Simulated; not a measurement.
# MgGeF5, PBE: a self-consistent calculation at fixed positions

Program: an electronic-structure code (development build), plane waves with its own PAW datasets. The cell is a known structure type with other elements put in, then strained and with its atoms displaced. It was generated, and needn't be a real material.

## Input

Lengths are in Å, energies in eV and positions fractional. Keys for the starting density, mixing and convergence are left out.

```yaml
crystal:
  lattice:
    - [-0.066946, 0.051552, 3.715926]
    - [3.508112, -3.007763, 1.744752]
    - [3.661863, 3.1108, -1.882083]
  atoms:
    - { symbol: Mg, position: [0.000556, 0.025159, 0.027103] }
    - { symbol: Ge, position: [0.992658, 0.493985, 0.494949] }
    - { symbol: F, position: [0.052131, 0.749895, 0.755872] }
    - { symbol: F, position: [0.003025, 0.254449, 0.255627] }
    - { symbol: F, position: [0.497575, 0.48354, 0.519708] }
    - { symbol: F, position: [0.74287, 0.773652, 0.214674] }
    - { symbol: F, position: [0.324427, 0.225469, 0.816587] }
kpoints:
  mp_grid: { grid: [6, 4, 4], shift: [0.0, 0.0, 0.5] }
magnetization:
  spin_polarized: false
scf:
  occupations: { method: fermi_dirac }
  lower_state_search: "off"
hamiltonian:
  pseudopotentials: { kind: paw }
  xc: pbe
basis:
  ecutwfc: 420
```

## Result

- Free energy: -10262.2709 eV per cell, -1466.0387 eV per atom (its zero depends on the PAW datasets)
- Energy extrapolated to zero smearing: -10262.2596 eV per cell
- Valence electrons: 59
- k-points at the start of the run: 48
- Spin: not polarised

Electrons near each atom are the smooth valence density's integral over a sphere (radii in Å: Mg 1.40, Ge 1.40, F 0.96). The spheres may overlap, only waves up to 11 Å⁻¹ are summed, and the values aren't ionic charges.

| Atom | Electrons |
|---|---|
| Mg 1 | 10.14 |
| Ge 2 | 15.40 |
| F 3 | 6.78 |
| F 4 | 6.93 |
| F 5 | 6.82 |
| F 6 | 6.82 |
| F 7 | 6.78 |

Long-wave Fourier components of the smooth valence density, as its integral over the cell times exp(-iG·r), in electrons:

| h k l | d, Å | Re | Im |
|---|---|---|---|
| 0 0 1 | 4.742 | -5.65 | -1.25 |
| 0 1 0 | 4.607 | -7.86 | -2.33 |
| 0 1 1 | 3.582 | 23.0 | -2.35 |
| 1 0 -1 | 3.349 | -10.3 | 3.37 |
| 1 1 0 | 3.247 | -6.58 | 0.73 |
| 1 0 0 | 3.223 | 19.7 | -0.97 |
| 1 1 -1 | 3.141 | 20.1 | -2.13 |
| 0 1 -1 | 3.083 | 23.5 | 0.63 |
| 1 0 -2 | 2.418 | -3.16 | 1.81 |
| 1 -1 -1 | 2.417 | -0.49 | 2.99 |
| 1 1 1 | 2.375 | -3.23 | 2.14 |
| 0 0 2 | 2.371 | 2.01 | -0.60 |
| 1 2 0 | 2.308 | 0.19 | -0.08 |
| 0 2 0 | 2.304 | 0.59 | -0.22 |

This state isn't known to be the ground state.
